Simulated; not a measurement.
# Cu2F2, HSE06: a self-consistent calculation at fixed positions

Program: an electronic-structure code (development build), plane waves with its own PAW datasets. The cell is a known structure type with other elements put in, at an estimated volume. It was generated, and needn't be a real material.

## Input

Lengths are in Å, energies in eV and positions fractional. Keys for the starting density, mixing and convergence are left out.

```yaml
crystal:
  lattice:
    - [2.41516613, 1.76998041, 0.0]
    - [2.41516613, -1.76998041, 0.0]
    - [0.87336294, 0.0, -5.23025434]
  atoms:
    - { symbol: Cu, position: [0.5, 0.0, 0.0], spin: 1.0 }
    - { symbol: Cu, position: [0.0, 0.5, 0.5], spin: 1.0 }
    - { symbol: F, position: [0.416, 0.584, 0.75] }
    - { symbol: F, position: [0.584, 0.416, 0.25] }
kpoints:
  mp_grid: { grid: [4, 4, 2], shift: [0, 0, 0] }
magnetization:
  spin_polarized: true
scf:
  occupations: { method: fermi_dirac }
hamiltonian:
  pseudopotentials: { kind: paw }
  xc: hse06
basis:
  ecutwfc: 420
```

## Result

The hybrid ran on the mesh above. Its free energy and density were then corrected to a 6×6×4 mesh, by adding the change that a PBE run showed between the two meshes.

- Free energy: -14862.7242 eV per cell, -3715.6811 eV per atom (its zero depends on the PAW datasets)
- Valence electrons: 52
- k-points at the start of the run: 14
- Spin: collinear, with every site's spin moment under 0.01 μB

Electrons near each atom are the smooth valence density's integral over a sphere (radii in Å: Cu 1.40, F 0.96). The spheres may overlap, only waves up to 11 Å⁻¹ are summed, and the values aren't ionic charges.

| Atom | Electrons |
|---|---|
| Cu 1 | 18.69 |
| Cu 2 | 18.69 |
| F 3 | 6.78 |
| F 4 | 6.78 |

Long-wave Fourier components of the smooth valence density, as its integral over the cell times exp(-iG·r), in electrons:

| h k l | d, Å | Re | Im |
|---|---|---|---|
| 0 1 0 | 2.841 | -9.12 | 0.00 |
| 1 0 0 | 2.841 | -9.12 | 0.00 |
| 0 0 2 | 2.615 | 17.4 | 0.00 |
| 0 1 1 | 2.607 | 22.4 | 0.00 |
| 1 0 1 | 2.607 | -22.4 | 0.00 |
| 0 1 -1 | 2.400 | 31.0 | 0.00 |
| 1 0 -1 | 2.400 | -31.0 | 0.00 |
| 1 1 0 | 2.382 | -16.7 | 0.00 |
| 0 1 2 | 2.026 | 7.03 | 0.00 |
| 1 0 2 | 2.026 | 7.03 | 0.00 |
| 1 1 2 | 1.926 | -30.2 | 0.00 |
| 0 1 -2 | 1.836 | 6.29 | 0.00 |
| 1 0 -2 | 1.836 | 6.29 | 0.00 |
| 1 -1 0 | 1.770 | -17.5 | 0.00 |

This state isn't known to be the ground state.
